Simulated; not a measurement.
# Au2Cs2, r2SCANh: a self-consistent calculation at fixed positions

Program: an electronic-structure code (development build), plane waves with its own PAW datasets. The cell is strained, with displaced atoms. It was generated, and needn't be a real material.

## Input

Lengths are in Å, energies in eV and positions fractional. Keys for the starting density, mixing and convergence are left out.

```yaml
crystal:
  lattice:
    - [4.3418, -0.049016, -4.319927]
    - [-0.0254, 4.372209, 0.023616]
    - [4.405179, -0.001784, 4.383306]
  atoms:
    - { symbol: Au, position: [0.997714, 0.007679, 0.993705] }
    - { symbol: Au, position: [0.512159, 0.008379, 0.503287] }
    - { symbol: Cs, position: [0.004068, 0.486154, 0.50364] }
    - { symbol: Cs, position: [0.510033, 0.495197, 0.009111] }
kpoints:
  mp_grid: { grid: [2, 3, 2], shift: [0, 0, 0] }
magnetization:
  spin_polarized: false
scf:
  occupations: { method: gaussian, width: 0.0576 }
hamiltonian:
  pseudopotentials: { kind: paw }
  xc: r2scanh
basis:
  ecutwfc: 500
```

## Result

The hybrid ran on the mesh above. Its free energy and density were then corrected to a 3×4×3 mesh, by adding the change that an r2SCAN run showed between the two meshes.

- Free energy: -37698.0476 eV per cell, -9424.5119 eV per atom (its zero depends on the PAW datasets)
- Valence electrons: 56
- k-points at the start of the run: 8
- Spin: not polarised

Electrons near each atom are the smooth valence density's integral over a sphere (radii in Å: Au 1.40, Cs 1.40). The spheres may overlap, only waves up to 11 Å⁻¹ are summed, and the values aren't ionic charges.

| Atom | Electrons |
|---|---|
| Au 1 | 17.80 |
| Au 2 | 17.80 |
| Cs 3 | 6.68 |
| Cs 4 | 6.68 |

Long-wave Fourier components of the smooth valence density, as its integral over the cell times exp(-iG·r), in electrons:

| h k l | d, Å | Re | Im |
|---|---|---|---|
| 0 0 1 | 6.214 | -0.02 | 0.80 |
| 1 0 0 | 6.124 | 0.06 | 1.79 |
| 1 0 1 | 4.373 | 20.1 | 0.21 |
| 0 1 0 | 4.372 | 20.1 | -2.13 |
| 1 0 -1 | 4.351 | 20.1 | -1.18 |
| 1 -1 0 | 3.585 | -0.01 | 1.25 |
| 0 1 -1 | 3.576 | -0.05 | -0.66 |
| 0 1 1 | 3.575 | 0.03 | 1.24 |
| 1 1 0 | 3.532 | 0.11 | 0.90 |
| 1 -1 1 | 3.110 | 30.7 | -0.20 |
| 0 0 2 | 3.107 | 30.7 | -0.05 |
| 1 -1 -1 | 3.101 | 30.7 | -0.15 |
| 1 1 1 | 3.074 | 30.2 | -1.89 |
| 1 1 -1 | 3.067 | 30.2 | -1.86 |

This state isn't known to be the ground state.
